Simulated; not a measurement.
# Nb6In2, PBE0: a self-consistent calculation at fixed positions

Program: an electronic-structure code (development build), plane waves with its own PAW datasets. The cell is a known structure type with other elements put in, at an estimated volume. It was generated, and needn't be a real material.

## Input

Lengths are in Å, energies in eV and positions fractional. Keys for the starting density, mixing and convergence are left out.

```yaml
crystal:
  lattice:
    - [5.249613, 0.0, 0.0]
    - [0.0, 5.249613, 0.0]
    - [0.0, 0.0, 5.249613]
  atoms:
    - { symbol: Nb, position: [0.25, 0.0, 0.5] }
    - { symbol: Nb, position: [0.5, 0.75, 0.0] }
    - { symbol: Nb, position: [0.75, 0.0, 0.5] }
    - { symbol: Nb, position: [0.5, 0.25, 0.0] }
    - { symbol: Nb, position: [0.0, 0.5, 0.75] }
    - { symbol: Nb, position: [0.0, 0.5, 0.25] }
    - { symbol: In, position: [0.0, 0.0, 0.0] }
    - { symbol: In, position: [0.5, 0.5, 0.5] }
kpoints:
  mp_grid: { grid: [2, 2, 2], shift: [0, 0, 0] }
magnetization:
  spin_polarized: false
scf:
  occupations: { method: fermi_dirac }
hamiltonian:
  pseudopotentials: { kind: paw }
  xc: pbe0
basis:
  ecutwfc: 420
```

## Result

The hybrid ran on the mesh above. Its free energy and density were then corrected to a 4×4×4 mesh, by adding the change that a PBE run showed between the two meshes.

- Free energy: -38525.4609 eV per cell, -4815.6826 eV per atom (its zero depends on the PAW datasets)
- Valence electrons: 104
- k-points at the start of the run: 4
- Spin: not polarised

Electrons near each atom are the smooth valence density's integral over a sphere (radii in Å: Nb 1.40, In 1.40). The spheres may overlap, only waves up to 11 Å⁻¹ are summed, and the values aren't ionic charges.

| Atom | Electrons |
|---|---|
| Nb 1 | 11.43 |
| Nb 2 | 11.43 |
| Nb 3 | 11.43 |
| Nb 4 | 11.43 |
| Nb 5 | 11.43 |
| Nb 6 | 11.43 |
| In 7 | 11.90 |
| In 8 | 11.90 |

Long-wave Fourier components of the smooth valence density, as its integral over the cell times exp(-iG·r), in electrons:

| h k l | d, Å | Re | Im |
|---|---|---|---|
| 0 1 1 | 3.712 | 1.19 | 0.00 |
| 0 1 -1 | 3.712 | 1.19 | 0.00 |
| 1 0 1 | 3.712 | 1.19 | 0.00 |
| 1 0 -1 | 3.712 | 1.19 | 0.00 |
| 1 1 0 | 3.712 | 1.19 | 0.00 |
| 1 -1 0 | 3.712 | 1.19 | 0.00 |
| 0 0 2 | 2.625 | 24.7 | 0.00 |
| 0 2 0 | 2.625 | 24.7 | 0.00 |
| 2 0 0 | 2.625 | 24.7 | 0.00 |
| 0 1 2 | 2.348 | 19.3 | 0.00 |
| 0 1 -2 | 2.348 | 19.3 | 0.00 |
| 0 2 1 | 2.348 | -19.3 | 0.00 |
| 0 2 -1 | 2.348 | -19.3 | 0.00 |
| 1 0 2 | 2.348 | -19.3 | 0.00 |

This state isn't known to be the ground state.
